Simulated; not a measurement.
# TeAg2F3S6, LDA: a self-consistent calculation at fixed positions

Program: an electronic-structure code (development build), plane waves with its own PAW datasets. The cell is a known structure type with other elements put in, then strained and with its atoms displaced. It was generated, and needn't be a real material.

## Input

Lengths are in Å, energies in eV and positions fractional. Keys for the starting density, mixing and convergence are left out.

```yaml
crystal:
  lattice:
    - [2.625147, 4.79581, 0.031449]
    - [-2.833569, 4.916143, 0.007683]
    - [0.034459, 0.032758, 7.952263]
  atoms:
    - { symbol: Te, position: [0.99596, 0.00349, 0.99388] }
    - { symbol: Ag, position: [0.32966, 0.348233, 0.980167] }
    - { symbol: Ag, position: [0.677702, 0.682023, 0.014339] }
    - { symbol: F, position: [0.333945, 0.669751, 0.499416] }
    - { symbol: F, position: [0.679091, 0.978817, 0.47399] }
    - { symbol: F, position: [0.972544, 0.376062, 0.501845] }
    - { symbol: S, position: [0.688926, 0.641226, 0.31131] }
    - { symbol: S, position: [0.656301, 0.629382, 0.688172] }
    - { symbol: S, position: [0.317911, 0.356079, 0.325482] }
    - { symbol: S, position: [0.321526, 0.349479, 0.666308] }
    - { symbol: S, position: [0.96962, 0.033449, 0.323753] }
    - { symbol: S, position: [0.989899, 0.01747, 0.682013] }
kpoints:
  mp_grid: { grid: [4, 4, 3], shift: [0.5, 0.0, 0.0] }
magnetization:
  spin_polarized: false
scf:
  occupations: { method: fermi_dirac }
  lower_state_search: "off"
hamiltonian:
  pseudopotentials: { kind: paw }
  xc: lda
basis:
  ecutwfc: 420
```

## Result

- Free energy: -29326.3701 eV per cell, -2443.8642 eV per atom (its zero depends on the PAW datasets)
- Energy extrapolated to zero smearing: -29326.1870 eV per cell
- Valence electrons: 111
- k-points at the start of the run: 24
- Spin: not polarised

Electrons near each atom are the smooth valence density's integral over a sphere (radii in Å: Te 1.40, Ag 1.40, F 0.96, S 1.32). The spheres may overlap, only waves up to 11 Å⁻¹ are summed, and the values aren't ionic charges.

| Atom | Electrons |
|---|---|
| Te 1 | 13.99 |
| Ag 2 | 17.93 |
| Ag 3 | 18.01 |
| F 4 | 6.58 |
| F 5 | 6.57 |
| F 6 | 6.62 |
| S 7 | 4.95 |
| S 8 | 4.87 |
| S 9 | 4.85 |
| S 10 | 4.90 |
| S 11 | 4.92 |
| S 12 | 4.96 |

Long-wave Fourier components of the smooth valence density, as its integral over the cell times exp(-iG·r), in electrons:

| h k l | d, Å | Re | Im |
|---|---|---|---|
| 0 0 1 | 7.952 | 16.1 | 0.10 |
| 1 1 0 | 4.852 | -3.85 | 1.48 |
| 0 1 0 | 4.846 | -6.88 | 1.42 |
| 1 0 0 | 4.669 | -0.99 | 2.77 |
| 1 1 1 | 4.158 | -5.59 | 3.46 |
| 0 1 -1 | 4.145 | -3.97 | 1.57 |
| 0 1 1 | 4.131 | 1.67 | -0.36 |
| 1 1 -1 | 4.127 | -2.92 | -0.40 |
| 1 0 1 | 4.047 | 1.49 | -0.04 |
| 1 0 -1 | 4.006 | -7.04 | -0.29 |
| 0 0 2 | 3.976 | 44.2 | 3.60 |
| 1 1 2 | 3.088 | -11.5 | 2.07 |
| 0 1 -2 | 3.079 | -7.67 | 0.98 |
| 0 1 2 | 3.068 | 0.98 | 4.55 |

This state isn't known to be the ground state.
